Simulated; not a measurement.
# SbBa2Cl6Nd, PBE: a self-consistent calculation at fixed positions

Program: an electronic-structure code (development build), plane waves with its own PAW datasets. The cell is a known structure type with other elements put in, then strained and with its atoms displaced. It was generated, and needn't be a real material.

## Input

Lengths are in Å, energies in eV and positions fractional. Keys for the starting density, mixing and convergence are left out.

```yaml
crystal:
  lattice:
    - [0.10488, 5.060276, 5.46215]
    - [4.987114, 0.223975, 5.343055]
    - [4.996386, 4.950453, 0.214702]
  atoms:
    - { symbol: Sb, position: [0.995763, 0.007416, 0.992294] }
    - { symbol: Ba, position: [0.239885, 0.256987, 0.255034] }
    - { symbol: Ba, position: [0.739816, 0.74932, 0.762371] }
    - { symbol: Cl, position: [0.770997, 0.228963, 0.237822] }
    - { symbol: Cl, position: [0.240778, 0.763605, 0.223052] }
    - { symbol: Cl, position: [0.234059, 0.769612, 0.772587] }
    - { symbol: Cl, position: [0.763945, 0.231867, 0.767773] }
    - { symbol: Cl, position: [0.225449, 0.243705, 0.759551] }
    - { symbol: Cl, position: [0.757272, 0.76433, 0.240571] }
    - { symbol: Nd, position: [0.49694, 0.493498, 0.507154] }
kpoints:
  mp_grid: { grid: [3, 3, 3], shift: [0.5, 0.0, 0.0] }
magnetization:
  spin_polarized: false
scf:
  occupations: { method: fermi_dirac }
  lower_state_search: "off"
hamiltonian:
  pseudopotentials: { kind: paw }
  xc: pbe
basis:
  ecutwfc: 420
```

## Result

- Free energy: -32197.2682 eV per cell, -3219.7268 eV per atom (its zero depends on the PAW datasets)
- Energy extrapolated to zero smearing: -32196.8582 eV per cell
- Valence electrons: 91
- k-points at the start of the run: 14
- Spin: not polarised

Electrons near each atom are the smooth valence density's integral over a sphere (radii in Å: Sb 1.40, Ba 1.40, Cl 1.28, Nd 1.40). The spheres may overlap, only waves up to 11 Å⁻¹ are summed, and the values aren't ionic charges.

| Atom | Electrons |
|---|---|
| Sb 1 | 13.76 |
| Ba 2 | 7.36 |
| Ba 3 | 7.36 |
| Cl 4 | 6.42 |
| Cl 5 | 6.41 |
| Cl 6 | 6.44 |
| Cl 7 | 6.47 |
| Cl 8 | 6.34 |
| Cl 9 | 6.30 |
| Nd 10 | 11.83 |

Long-wave Fourier components of the smooth valence density, as its integral over the cell times exp(-iG·r), in electrons:

| h k l | d, Å | Re | Im |
|---|---|---|---|
| 1 1 1 | 6.018 | 5.42 | 0.20 |
| 1 0 0 | 5.851 | 4.82 | 0.16 |
| 0 0 1 | 5.697 | 5.40 | 1.08 |
| 0 1 0 | 5.673 | 4.53 | -1.03 |
| 1 1 0 | 5.286 | 20.8 | -0.64 |
| 0 1 1 | 4.938 | 20.9 | 1.42 |
| 1 0 1 | 4.885 | 20.6 | 0.40 |
| 2 1 1 | 3.710 | 19.6 | -0.03 |
| 1 2 1 | 3.640 | 19.1 | 0.69 |
| 1 0 -1 | 3.577 | 18.6 | 0.39 |
| 1 1 2 | 3.512 | 18.6 | 0.34 |
| 0 1 -1 | 3.476 | 18.0 | 0.70 |
| 1 -1 0 | 3.434 | 18.0 | 2.33 |
| 2 2 1 | 3.228 | 1.56 | -0.68 |

This state isn't known to be the ground state.
